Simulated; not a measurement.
# O8Fe2B2, PBE: a self-consistent calculation at fixed positions

Program: an electronic-structure code (development build), plane waves with its own PAW datasets. The cell is a known structure type with other elements put in, then strained and with its atoms displaced. It was generated, and needn't be a real material.

## Input

Lengths are in Å, energies in eV and positions fractional. Keys for the starting density, mixing and convergence are left out.

```yaml
crystal:
  lattice:
    - [-3.07074, 3.048123, 2.746101]
    - [3.022502, -2.984121, 2.618987]
    - [3.040652, 2.954032, -2.673617]
  atoms:
    - { symbol: O, position: [0.493348, 0.326099, 0.184052] }
    - { symbol: O, position: [0.063506, 0.389901, 0.329032] }
    - { symbol: O, position: [0.15445, 0.314643, 0.835793] }
    - { symbol: O, position: [0.068606, 0.737194, 0.66843] }
    - { symbol: O, position: [0.269847, 0.928342, 0.337752] }
    - { symbol: O, position: [0.67196, 0.502964, 0.836775] }
    - { symbol: O, position: [0.610609, 0.930721, 0.66976] }
    - { symbol: O, position: [0.677284, 0.845454, 0.169983] }
    - { symbol: Fe, position: [0.00541, 0.008855, 0.011686] }
    - { symbol: Fe, position: [0.745671, 0.256126, 0.492036] }
    - { symbol: B, position: [0.503278, 0.511215, 0.005703] }
    - { symbol: B, position: [0.259606, 0.760879, 0.501989] }
kpoints:
  mp_grid: { grid: [5, 5, 4], shift: [0.0, 0.5, 0.5] }
magnetization:
  spin_polarized: false
scf:
  occupations: { method: fermi_dirac }
  lower_state_search: "off"
hamiltonian:
  pseudopotentials: { kind: paw }
  xc: pbe
basis:
  ecutwfc: 420
```

## Result

- Free energy: -13804.5646 eV per cell, -1150.3804 eV per atom (its zero depends on the PAW datasets)
- Energy extrapolated to zero smearing: -13804.3714 eV per cell
- Valence electrons: 86
- k-points at the start of the run: 50
- Spin: not polarised

Electrons near each atom are the smooth valence density's integral over a sphere (radii in Å: O 0.95, Fe 1.40, B 1.15). The spheres may overlap, only waves up to 11 Å⁻¹ are summed, and the values aren't ionic charges.

| Atom | Electrons |
|---|---|
| O 1 | 5.77 |
| O 2 | 5.73 |
| O 3 | 5.77 |
| O 4 | 5.74 |
| O 5 | 5.88 |
| O 6 | 5.78 |
| O 7 | 5.76 |
| O 8 | 5.84 |
| Fe 9 | 16.35 |
| Fe 10 | 16.44 |
| B 11 | 6.19 |
| B 12 | 5.84 |

Long-wave Fourier components of the smooth valence density, as its integral over the cell times exp(-iG·r), in electrons:

| h k l | d, Å | Re | Im |
|---|---|---|---|
| 1 -1 0 | 4.285 | 0.50 | -0.22 |
| 0 0 1 | 4.244 | -0.30 | -1.97 |
| 1 0 -1 | 4.053 | 9.18 | -9.34 |
| 1 0 0 | 4.047 | 8.56 | 9.47 |
| 0 1 0 | 3.982 | 8.98 | -10.3 |
| 0 1 -1 | 3.952 | 10.0 | 9.24 |
| 1 -1 -1 | 3.031 | 33.1 | 1.38 |
| 1 -1 1 | 3.000 | 33.1 | 1.28 |
| 1 1 -1 | 2.682 | 0.99 | 0.02 |
| 2 -1 -1 | 2.450 | 1.71 | 3.05 |
| 2 -1 0 | 2.440 | 2.77 | -2.05 |
| 1 0 -2 | 2.413 | 3.13 | 3.80 |
| 1 0 1 | 2.409 | 3.35 | -2.99 |
| 0 1 1 | 2.403 | 1.65 | 1.50 |

This state isn't known to be the ground state.
